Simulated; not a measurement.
# H2S4, PBE0: a self-consistent calculation at fixed positions

Program: an electronic-structure code (development build), plane waves with its own PAW datasets. The cell is a known structure type with other elements put in, then strained and with its atoms displaced. It was generated, and needn't be a real material.

## Input

Lengths are in Å, energies in eV and positions fractional. Keys for the starting density, mixing and convergence are left out.

```yaml
crystal:
  lattice:
    - [1.538187, 2.532376, 0.002867]
    - [-1.411767, 2.459388, -0.069504]
    - [0.284478, -0.151231, 11.500817]
  atoms:
    - { symbol: H, position: [0.347204, 0.269684, 0.252538] }
    - { symbol: H, position: [0.675927, 0.647322, 0.763344] }
    - { symbol: S, position: [0.301169, 0.356182, 0.624694] }
    - { symbol: S, position: [0.690648, 0.629517, 0.113608] }
    - { symbol: S, position: [0.390902, 0.297567, 0.883285] }
    - { symbol: S, position: [0.706784, 0.583922, 0.36132] }
kpoints:
  mp_grid: { grid: [5, 5, 1], shift: [0, 0, 0] }
magnetization:
  spin_polarized: false
scf:
  occupations: { method: fermi_dirac, width: 0.017 }
hamiltonian:
  pseudopotentials: { kind: paw }
  xc: pbe0
basis:
  ecutwfc: 420
```

## Result

The hybrid ran on the mesh above. Its free energy and density were then corrected to a 7×7×2 mesh, by adding the change that a PBE run showed between the two meshes.

- Free energy: -3633.4489 eV per cell, -605.5748 eV per atom (its zero depends on the PAW datasets)
- Valence electrons: 26
- k-points at the start of the run: 13
- Spin: not polarised

Electrons near each atom are the smooth valence density's integral over a sphere (radii in Å: H 0.66, S 1.32). The spheres may overlap, only waves up to 11 Å⁻¹ are summed, and the values aren't ionic charges.

| Atom | Electrons |
|---|---|
| H 1 | 0.44 |
| H 2 | 0.42 |
| S 3 | 4.87 |
| S 4 | 4.88 |
| S 5 | 4.92 |
| S 6 | 4.93 |

Long-wave Fourier components of the smooth valence density, as its integral over the cell times exp(-iG·r), in electrons:

| h k l | d, Å | Re | Im |
|---|---|---|---|
| 0 0 1 | 11.487 | 0.89 | -0.25 |
| 0 0 2 | 5.744 | -1.25 | 0.12 |
| 0 0 3 | 3.829 | 1.39 | 0.63 |
| 0 0 4 | 2.872 | -7.87 | -1.21 |
| 1 0 0 | 2.594 | -3.58 | 0.57 |
| 1 0 1 | 2.546 | 2.72 | 0.10 |
| 1 0 -1 | 2.514 | -4.16 | 0.99 |
| 1 1 0 | 2.493 | -3.15 | -0.25 |
| 0 1 0 | 2.480 | -4.32 | -0.94 |
| 0 1 -1 | 2.453 | -2.13 | -0.41 |
| 1 1 -1 | 2.451 | 3.34 | 0.18 |
| 1 1 1 | 2.422 | -3.37 | -0.11 |
| 0 1 1 | 2.397 | 2.72 | 0.66 |
| 1 0 2 | 2.391 | -0.32 | -0.73 |

This state isn't known to be the ground state.
